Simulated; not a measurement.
# Li2K2Se, a composed functional: a self-consistent calculation at fixed positions

Program: an electronic-structure code (development build), plane waves with its own PAW datasets. The cell is a crystal's, with a point defect. It was generated, and needn't be a real material.

## Input

Lengths are in Å, energies in eV and positions fractional. Keys for the starting density, mixing and convergence are left out.

```yaml
crystal:
  lattice:
    - [4.555477, 0.122544, 0.042589]
    - [0.122544, 4.568708, 0.036247]
    - [0.068273, 0.058106, 7.503151]
  atoms:
    - { symbol: Li, position: [0.756932, 0.244946, 0.999651] }
    - { symbol: Li, position: [0.245869, 0.74156, 0.011082] }
    - { symbol: K, position: [0.246356, 0.24239, 0.655093] }
    - { symbol: K, position: [0.745538, 0.759036, 0.3482] }
    - { symbol: Se, position: [0.733015, 0.737508, 0.78901] }
kpoints:
  mp_grid: { grid: [4, 4, 3], shift: [0.5, 0.0, 0.5] }
magnetization:
  spin_polarized: false
scf:
  occupations: { method: gaussian, width: 0.0327 }
  lower_state_search: "off"
hamiltonian:
  pseudopotentials: { kind: paw }
  xc:
    exchange: { pbe: { weight: 1.0, kappa: 0.508, mu: 0.1744 } }
    correlation: lda
basis:
  ecutwfc: 420
```

## Result

- Free energy: -8982.1994 eV per cell, -1796.4399 eV per atom (its zero depends on the PAW datasets)
- Energy extrapolated to zero smearing: -8982.1994 eV per cell
- Valence electrons: 40
- k-points at the start of the run: 24
- Spin: not polarised

Electrons near each atom are the smooth valence density's integral over a sphere (radii in Å: Li 1.40, K 1.40, Se 1.40). The spheres may overlap, only waves up to 11 Å⁻¹ are summed, and the values aren't ionic charges.

| Atom | Electrons |
|---|---|
| Li 1 | 2.47 |
| Li 2 | 2.45 |
| K 3 | 7.84 |
| K 4 | 7.84 |
| Se 5 | 15.02 |

Long-wave Fourier components of the smooth valence density, as its integral over the cell times exp(-iG·r), in electrons:

| h k l | d, Å | Re | Im |
|---|---|---|---|
| 0 0 1 | 7.502 | 0.02 | 14.5 |
| 0 1 0 | 4.563 | -0.41 | 13.3 |
| 1 0 0 | 4.550 | -1.30 | 13.3 |
| 0 1 1 | 3.925 | -2.92 | 1.89 |
| 1 0 1 | 3.921 | -2.66 | 1.83 |
| 0 1 -1 | 3.873 | 1.64 | 3.90 |
| 1 0 -1 | 3.860 | 2.34 | 3.97 |
| 0 0 2 | 3.751 | -11.3 | 5.57 |
| 1 1 0 | 3.312 | -18.7 | -2.28 |
| 1 -1 0 | 3.139 | 18.1 | 0.82 |
| 1 1 1 | 3.057 | 9.27 | -10.9 |
| 1 1 -1 | 3.003 | 4.42 | 10.3 |
| 1 0 2 | 2.920 | -13.4 | -9.93 |
| 0 1 2 | 2.919 | -13.5 | -9.54 |

This state isn't known to be the ground state.
